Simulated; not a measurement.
# Li2P2O6, PBE: a self-consistent calculation at fixed positions

Program: an electronic-structure code (development build), plane waves with its own PAW datasets. The cell is a known structure type with other elements put in, then strained and with its atoms displaced. It was generated, and needn't be a real material.

## Input

Lengths are in Å, energies in eV and positions fractional. Keys for the starting density, mixing and convergence are left out.

```yaml
crystal:
  lattice:
    - [4.415609, 2.731412, 0.02814]
    - [4.453796, -2.791989, 0.106752]
    - [2.964345, 0.038858, -4.144844]
  atoms:
    - { symbol: Li, position: [0.21681, 0.810009, 0.992619] }
    - { symbol: Li, position: [0.784946, 0.212361, 0.963298] }
    - { symbol: P, position: [0.18798, 0.16796, 0.402655] }
    - { symbol: P, position: [0.85162, 0.828846, 0.588658] }
    - { symbol: O, position: [0.805467, 0.191912, 0.46422] }
    - { symbol: O, position: [0.183999, 0.805455, 0.472412] }
    - { symbol: O, position: [0.196665, 0.156191, 0.660823] }
    - { symbol: O, position: [0.781978, 0.83886, 0.324818] }
    - { symbol: O, position: [0.290191, 0.324867, 0.07697] }
    - { symbol: O, position: [0.648232, 0.673955, 0.924827] }
kpoints:
  mp_grid: { grid: [4, 4, 4], shift: [0.0, 0.5, 0.5] }
magnetization:
  spin_polarized: false
scf:
  occupations: { method: gaussian, width: 0.0976 }
  lower_state_search: "off"
hamiltonian:
  pseudopotentials: { kind: paw }
  xc: pbe
basis:
  ecutwfc: 420
```

## Result

- Free energy: -5327.4950 eV per cell, -532.7495 eV per atom (its zero depends on the PAW datasets)
- Energy extrapolated to zero smearing: -5327.4950 eV per cell
- Valence electrons: 52
- k-points at the start of the run: 32
- Spin: not polarised

Electrons near each atom are the smooth valence density's integral over a sphere (radii in Å: Li 1.40, P 1.39, O 0.95). The spheres may overlap, only waves up to 11 Å⁻¹ are summed, and the values aren't ionic charges.

| Atom | Electrons |
|---|---|
| Li 1 | 3.69 |
| Li 2 | 3.37 |
| P 3 | 10.15 |
| P 4 | 9.72 |
| O 5 | 5.89 |
| O 6 | 6.05 |
| O 7 | 6.19 |
| O 8 | 5.91 |
| O 9 | 6.00 |
| O 10 | 5.85 |

Long-wave Fourier components of the smooth valence density, as its integral over the cell times exp(-iG·r), in electrons:

| h k l | d, Å | Re | Im |
|---|---|---|---|
| 0 1 0 | 4.461 | 8.60 | 0.07 |
| 1 0 0 | 4.345 | 5.72 | -0.73 |
| 0 0 1 | 4.188 | -6.17 | -1.95 |
| 1 1 1 | 4.165 | 2.23 | -1.25 |
| 1 0 1 | 3.773 | -7.65 | -1.19 |
| 0 1 1 | 3.717 | -9.52 | -0.49 |
| 1 1 0 | 3.645 | -0.79 | -1.39 |
| 1 -1 0 | 2.761 | 9.96 | 1.35 |
| 0 1 -1 | 2.652 | -10.0 | 0.58 |
| 1 2 1 | 2.621 | 11.5 | 1.01 |
| 2 1 1 | 2.592 | 6.75 | 1.81 |
| 1 0 -1 | 2.584 | -9.66 | 0.34 |
| 1 1 2 | 2.548 | 11.6 | 4.03 |
| 1 -1 1 | 2.335 | 6.00 | 1.76 |

This state isn't known to be the ground state.
